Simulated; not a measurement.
# BRh3Dy, PBE: a self-consistent calculation at fixed positions

Program: an electronic-structure code (development build), plane waves with its own PAW datasets. The cell is strained, with displaced atoms. It was generated, and needn't be a real material.

## Input

Lengths are in Å, energies in eV and positions fractional. Keys for the starting density, mixing and convergence are left out.

```yaml
crystal:
  lattice:
    - [4.199102, -0.020335, -0.009672]
    - [-0.020335, 4.184333, -0.000103]
    - [-0.009672, -0.000103, 4.218076]
  atoms:
    - { symbol: B, position: [0.501803, 0.493947, 0.51353], spin: 0.0 }
    - { symbol: Rh, position: [0.970336, 0.520026, 0.503501], spin: 1.0 }
    - { symbol: Rh, position: [0.440313, 0.062612, 0.507509], spin: -1.0 }
    - { symbol: Rh, position: [0.510786, 0.439951, 0.937165], spin: 1.0 }
    - { symbol: Dy, position: [0.977175, 0.989237, 0.025638], spin: -5.0 }
kpoints:
  mp_grid: { grid: [4, 4, 4], shift: [0.5, 0.5, 0.0] }
magnetization:
  spin_polarized: true
scf:
  occupations: { method: gaussian, width: 0.0169 }
hamiltonian:
  pseudopotentials: { kind: paw }
  xc: pbe
basis:
  ecutwfc: 420
```

## Result

- Free energy: -29971.1380 eV per cell, -5994.2276 eV per atom (its zero depends on the PAW datasets)
- Energy extrapolated to zero smearing: -29971.1371 eV per cell
- Valence electrons: 74
- k-points at the start of the run: 32
- Spin: collinear
- Total spin moment of the cell: about -5.3 μB

Electrons near each atom are the smooth valence density's integral over a sphere (radii in Å: B 1.15, Rh 1.40, Dy 1.40). The spheres may overlap, only waves up to 11 Å⁻¹ are summed, and the values aren't ionic charges. The spin moments are the program's own, from other spheres that don't overlap.

| Atom | Electrons | Spin moment, μB |
|---|---|---|
| B 1 | 4.03 | 0.01 |
| Rh 2 | 16.52 | -0.10 |
| Rh 3 | 16.72 | -0.10 |
| Rh 4 | 16.75 | -0.10 |
| Dy 5 | 17.94 | -4.82 |

Long-wave Fourier components of the smooth valence density, as its integral over the cell times exp(-iG·r), in electrons:

| h k l | d, Å | Re | Im |
|---|---|---|---|
| 0 0 1 | 4.218 | -1.20 | 3.79 |
| 1 0 0 | 4.199 | 0.60 | 0.73 |
| 0 1 0 | 4.184 | 0.00 | -7.41 |
| 1 0 -1 | 2.983 | 3.02 | 10.8 |
| 1 -1 0 | 2.978 | 5.65 | -14.5 |
| 0 1 -1 | 2.971 | 3.42 | 5.79 |
| 0 1 1 | 2.970 | 7.04 | -5.70 |
| 1 0 1 | 2.969 | 3.30 | -2.17 |
| 1 1 0 | 2.950 | 2.40 | 5.43 |
| 1 -1 -1 | 2.437 | 29.2 | 5.18 |
| 1 -1 1 | 2.429 | 33.0 | 7.14 |
| 1 1 -1 | 2.421 | 34.7 | 3.82 |
| 1 1 1 | 2.413 | 33.2 | 5.95 |
| 0 0 2 | 2.109 | 28.6 | 1.19 |

This state isn't known to be the ground state. An open f shell has many self-consistent states, and a run often ends in a higher one.
